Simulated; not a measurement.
# Sr3Te3Cu2TiSb, PBE: a self-consistent calculation at fixed positions

Program: an electronic-structure code (development build), plane waves with its own PAW datasets. The cell is a stack of two films. It was generated, and needn't be a real material.

## Input

Lengths are in Å, energies in eV and positions fractional. Keys for the starting density, mixing and convergence are left out.

```yaml
crystal:
  lattice:
    - [4.584422, -0.000415, -0.001713]
    - [2.29257, -3.974543, -0.005918]
    - [-0.005878, 0.020053, 15.74353]
  atoms:
    - { symbol: Sr, position: [0.759216, 0.019784, 0.186199] }
    - { symbol: Sr, position: [0.110394, 0.344988, 0.434427] }
    - { symbol: Sr, position: [0.428378, 0.681615, 0.681336] }
    - { symbol: Te, position: [0.117191, 0.327446, 0.063647] }
    - { symbol: Te, position: [0.447485, 0.662601, 0.30511] }
    - { symbol: Te, position: [0.779783, 0.993274, 0.557027] }
    - { symbol: Cu, position: [0.829489, 0.89671, 0.961492] }
    - { symbol: Cu, position: [0.170588, 0.22503, 0.848909] }
    - { symbol: Ti, position: [0.852638, 0.88803, 0.792978] }
    - { symbol: Sb, position: [0.495425, 0.567147, 0.913334] }
kpoints:
  mp_grid: { grid: [5, 5, 2], shift: [0.0, 0.0, 0.0] }
magnetization:
  spin_polarized: false
scf:
  occupations: { method: fermi_dirac }
  lower_state_search: "off"
hamiltonian:
  pseudopotentials: { kind: paw }
  xc: pbe
basis:
  ecutwfc: 420
```

## Result

- Free energy: -53813.0367 eV per cell, -5381.3037 eV per atom (its zero depends on the PAW datasets)
- Energy extrapolated to zero smearing: -53812.9189 eV per cell
- Valence electrons: 143
- k-points at the start of the run: 26
- Spin: not polarised

Electrons near each atom are the smooth valence density's integral over a sphere (radii in Å: Sr 1.40, Te 1.40, Cu 1.40, Ti 1.40, Sb 1.40). The spheres may overlap, only waves up to 11 Å⁻¹ are summed, and the values aren't ionic charges.

| Atom | Electrons |
|---|---|
| Sr 1 | 8.05 |
| Sr 2 | 8.02 |
| Sr 3 | 8.09 |
| Te 4 | 14.15 |
| Te 5 | 14.26 |
| Te 6 | 14.22 |
| Cu 7 | 18.38 |
| Cu 8 | 18.40 |
| Ti 9 | 10.70 |
| Sb 10 | 13.06 |

Long-wave Fourier components of the smooth valence density, as its integral over the cell times exp(-iG·r), in electrons:

| h k l | d, Å | Re | Im |
|---|---|---|---|
| 0 0 1 | 15.743 | 30.2 | 19.4 |
| 0 0 2 | 7.872 | 11.3 | 26.2 |
| 0 0 3 | 5.248 | -3.94 | 21.6 |
| 0 1 0 | 3.974 | 12.3 | 3.77 |
| 1 1 0 | 3.972 | -6.09 | 11.2 |
| 1 0 0 | 3.971 | 9.25 | 5.99 |
| 0 0 4 | 3.936 | -3.98 | -12.0 |
| 0 1 -1 | 3.856 | -0.30 | -17.4 |
| 1 1 -1 | 3.853 | -5.97 | 6.64 |
| 0 1 1 | 3.851 | 0.67 | 6.04 |
| 1 0 1 | 3.851 | 9.42 | 5.88 |
| 1 0 -1 | 3.850 | 14.3 | -10.6 |
| 1 1 1 | 3.849 | -18.2 | -2.21 |
| 0 1 -2 | 3.551 | 7.25 | -0.21 |

This state isn't known to be the ground state.
